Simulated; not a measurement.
# PrSi2, a composed functional: a self-consistent calculation at fixed positions

Program: an electronic-structure code (development build), plane waves with its own PAW datasets. The cell is a known structure type with other elements put in, then strained and with its atoms displaced. It was generated, and needn't be a real material.

## Input

Lengths are in Å, energies in eV and positions fractional. Keys for the starting density, mixing and convergence are left out.

```yaml
crystal:
  lattice:
    - [0.118739, 3.041274, 2.989564]
    - [2.995288, 0.052172, 3.056131]
    - [2.985848, 3.098401, 0.061612]
  atoms:
    - { symbol: Pr, position: [0.988056, 0.010933, 0.992066] }
    - { symbol: Si, position: [0.191833, 0.230753, 0.240721] }
    - { symbol: Si, position: [0.768161, 0.779089, 0.681381] }
kpoints:
  mp_grid: { grid: [5, 5, 5], shift: [0.5, 0.5, 0.0] }
magnetization:
  spin_polarized: false
scf:
  occupations: { method: fermi_dirac }
  lower_state_search: "off"
hamiltonian:
  pseudopotentials: { kind: paw }
  xc: { exchange: { pbe: 0.46, rpw86: 0.54 }, correlation: pbe }
basis:
  ecutwfc: 420
```

## Result

- Free energy: -8248.1818 eV per cell, -2749.3939 eV per atom (its zero depends on the PAW datasets)
- Energy extrapolated to zero smearing: -8248.0901 eV per cell
- Valence electrons: 21
- k-points at the start of the run: 63
- Spin: not polarised

Electrons near each atom are the smooth valence density's integral over a sphere (radii in Å: Pr 1.40, Si 1.40). The spheres may overlap, only waves up to 11 Å⁻¹ are summed, and the values aren't ionic charges.

| Atom | Electrons |
|---|---|
| Pr 1 | 11.20 |
| Si 2 | 3.73 |
| Si 3 | 3.75 |

Long-wave Fourier components of the smooth valence density, as its integral over the cell times exp(-iG·r), in electrons:

| h k l | d, Å | Re | Im |
|---|---|---|---|
| 1 1 1 | 3.541 | 6.34 | 0.10 |
| 0 1 0 | 3.459 | 7.23 | -0.48 |
| 0 0 1 | 3.442 | 6.16 | 0.14 |
| 1 0 0 | 3.355 | 7.16 | 0.56 |
| 1 0 1 | 3.042 | 3.59 | -0.17 |
| 1 1 0 | 2.990 | 3.57 | -0.17 |
| 0 1 1 | 2.928 | 3.42 | -0.60 |
| 1 1 2 | 2.149 | 3.01 | 0.49 |
| 1 2 1 | 2.139 | 3.12 | 0.05 |
| 0 1 -1 | 2.135 | 3.06 | -0.41 |
| 2 1 1 | 2.129 | 3.00 | 0.47 |
| 1 -1 0 | 2.072 | 2.82 | 0.42 |
| 1 0 -1 | 2.048 | 2.65 | 0.07 |
| 2 1 2 | 1.850 | 1.63 | 0.30 |

This state isn't known to be the ground state.
